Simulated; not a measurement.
# K4O5Cs2Ni2, PBE: a self-consistent calculation at fixed positions

Program: an electronic-structure code (development build), plane waves with its own PAW datasets. The cell is a slab in vacuum. It was generated, and needn't be a real material.

## Input

Lengths are in Å, energies in eV and positions fractional. Keys for the starting density, mixing and convergence are left out.

```yaml
crystal:
  lattice:
    - [6.996613, 0.0, 0.0]
    - [-3.257298, 9.352621, 0.0]
    - [0.0, 0.0, 15.612993]
  atoms:
    - { symbol: K, position: [0.671726, 0.180738, 0.118582] }
    - { symbol: K, position: [0.960892, 0.409318, 0.284399] }
    - { symbol: O, position: [0.341972, 0.574779, 0.248068] }
    - { symbol: O, position: [0.918337, 0.13737, 0.246878] }
    - { symbol: O, position: [0.274117, 0.992773, 0.169051] }
    - { symbol: O, position: [0.719308, 0.456409, 0.151921] }
    - { symbol: Cs, position: [0.233868, 0.323618, 0.09264] }
    - { symbol: Cs, position: [0.665481, 0.819452, 0.007424] }
    - { symbol: Ni, position: [0.024091, 0.966735, 0.207005] }
    - { symbol: Ni, position: [0.621392, 0.613018, 0.19665] }
    - { symbol: O, position: [0.840632, 0.795466, 0.196856] }
    - { symbol: K, position: [0.112742, 0.694655, 0.123539] }
    - { symbol: K, position: [0.493465, 0.899642, 0.276097] }
kpoints:
  mp_grid: { grid: [3, 2, 1], shift: [0.5, 0.5, 0.0] }
magnetization:
  spin_polarized: false
scf:
  occupations: { method: fermi_dirac }
  lower_state_search: "off"
hamiltonian:
  pseudopotentials: { kind: paw }
  xc: pbe
basis:
  ecutwfc: 420
```

## Result

- Free energy: -32006.2363 eV per cell, -2462.0182 eV per atom (its zero depends on the PAW datasets)
- Energy extrapolated to zero smearing: -32006.0316 eV per cell
- Valence electrons: 120
- k-points at the start of the run: 3
- Spin: not polarised

Electrons near each atom are the smooth valence density's integral over a sphere (radii in Å: K 1.40, O 0.95, Cs 1.40, Ni 1.38). The spheres may overlap, only waves up to 11 Å⁻¹ are summed, and the values aren't ionic charges.

| Atom | Electrons |
|---|---|
| K 1 | 7.84 |
| K 2 | 7.84 |
| O 3 | 5.44 |
| O 4 | 5.43 |
| O 5 | 5.54 |
| O 6 | 5.46 |
| Cs 7 | 6.68 |
| Cs 8 | 6.66 |
| Ni 9 | 18.11 |
| Ni 10 | 17.48 |
| O 11 | 5.58 |
| K 12 | 7.84 |
| K 13 | 7.82 |

Long-wave Fourier components of the smooth valence density, as its integral over the cell times exp(-iG·r), in electrons:

| h k l | d, Å | Re | Im |
|---|---|---|---|
| 0 0 1 | 15.613 | 44.0 | -96.3 |
| 0 1 0 | 9.353 | 4.37 | 18.1 |
| 0 1 1 | 8.023 | 15.4 | 4.01 |
| 0 1 -1 | 8.023 | -12.3 | 9.94 |
| 0 0 2 | 7.806 | -53.9 | -51.8 |
| 1 0 0 | 6.607 | 6.73 | 14.2 |
| 1 -1 0 | 6.497 | 20.1 | 3.25 |
| 1 0 1 | 6.085 | 8.57 | -2.70 |
| 1 0 -1 | 6.085 | -11.0 | 15.6 |
| 1 -1 1 | 5.998 | 10.8 | -21.3 |
| 1 -1 -1 | 5.998 | 11.5 | 12.6 |
| 0 1 2 | 5.993 | 2.98 | -10.8 |
| 0 1 -2 | 5.993 | -9.55 | -10.8 |
| 0 0 3 | 5.204 | -38.6 | 27.2 |

This state isn't known to be the ground state.
